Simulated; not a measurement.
# Ga8Ni4Y4N, r2SCAN: a self-consistent calculation at fixed positions

Program: an electronic-structure code (development build), plane waves with its own PAW datasets. The cell is a crystal's, with a point defect. It was generated, and needn't be a real material.

## Input

Lengths are in Å, energies in eV and positions fractional. Keys for the starting density, mixing and convergence are left out.

```yaml
crystal:
  lattice:
    - [6.352761, 5.130256, -0.005354]
    - [2.083291, -5.087965, -0.032989]
    - [0.030723, -0.030832, -6.764335]
  atoms:
    - { symbol: Ga, position: [0.179234, 0.46978, 0.957624] }
    - { symbol: Ga, position: [0.657141, 0.955748, 0.945498] }
    - { symbol: Ga, position: [0.318412, 0.021517, 0.44448] }
    - { symbol: Ga, position: [0.814572, 0.549228, 0.449012] }
    - { symbol: Ga, position: [0.324065, 0.040579, 0.05791] }
    - { symbol: Ga, position: [0.828832, 0.545068, 0.073015] }
    - { symbol: Ga, position: [0.192947, 0.461239, 0.551824] }
    - { symbol: Ga, position: [0.696709, 0.962799, 0.553492] }
    - { symbol: Ni, position: [0.397161, 0.799268, 0.739962] }
    - { symbol: Ni, position: [0.895594, 0.305795, 0.747997] }
    - { symbol: Ni, position: [0.10426, 0.71021, 0.247403] }
    - { symbol: Ni, position: [0.618019, 0.171861, 0.255815] }
    - { symbol: "Y", position: [0.035203, 0.89278, 0.7464] }
    - { symbol: "Y", position: [0.550234, 0.391027, 0.764926] }
    - { symbol: "Y", position: [0.463848, 0.606801, 0.254503] }
    - { symbol: "Y", position: [0.969775, 0.119084, 0.248604] }
    - { symbol: "N", position: [0.813043, 0.246051, 0.511838] }
kpoints:
  mp_grid: { grid: [3, 4, 3], shift: [0.5, 0.0, 0.0] }
magnetization:
  spin_polarized: false
scf:
  occupations: { method: fermi_dirac }
  lower_state_search: "off"
hamiltonian:
  pseudopotentials: { kind: paw }
  xc: r2scan
total_charge: -1
basis:
  ecutwfc: 500
```

## Result

- Free energy: -69521.5998 eV per cell, -4089.5059 eV per atom (its zero depends on the PAW datasets)
- Energy extrapolated to zero smearing: -69521.4907 eV per cell
- Valence electrons: 226
- k-points at the start of the run: 19
- Spin: not polarised

Electrons near each atom are the smooth valence density's integral over a sphere (radii in Å: Ga 1.40, Ni 1.38, Y 1.40, N 1.02). The spheres may overlap, only waves up to 11 Å⁻¹ are summed, and the values aren't ionic charges.

| Atom | Electrons |
|---|---|
| Ga 1 | 12.15 |
| Ga 2 | 12.22 |
| Ga 3 | 12.21 |
| Ga 4 | 12.97 |
| Ga 5 | 12.18 |
| Ga 6 | 12.25 |
| Ga 7 | 12.16 |
| Ga 8 | 13.32 |
| Ni 9 | 17.77 |
| Ni 10 | 18.35 |
| Ni 11 | 17.84 |
| Ni 12 | 17.80 |
| Y 13 | 8.87 |
| Y 14 | 8.88 |
| Y 15 | 8.88 |
| Y 16 | 8.93 |
| N 17 | 5.56 |

Long-wave Fourier components of the smooth valence density, as its integral over the cell times exp(-iG·r), in electrons:

| h k l | d, Å | Re | Im |
|---|---|---|---|
| 1 0 0 | 7.823 | 1.82 | 5.27 |
| 0 0 1 | 6.764 | -6.17 | -2.25 |
| 0 1 0 | 5.267 | 3.06 | -0.13 |
| 1 0 1 | 5.129 | -2.55 | -7.23 |
| 1 0 -1 | 5.104 | -1.70 | -3.43 |
| 1 -1 0 | 5.098 | -57.4 | 4.17 |
| 0 1 1 | 4.182 | 0.17 | 0.29 |
| 0 1 -1 | 4.130 | -2.83 | 5.10 |
| 1 -1 -1 | 4.089 | 38.6 | -3.84 |
| 1 -1 1 | 4.053 | -35.5 | -1.66 |
| 2 0 0 | 3.912 | -17.5 | 2.38 |
| 1 1 0 | 3.884 | -4.53 | -2.11 |
| 2 -1 0 | 3.687 | -0.48 | -8.51 |
| 2 0 1 | 3.393 | -16.3 | -4.04 |

This state isn't known to be the ground state.
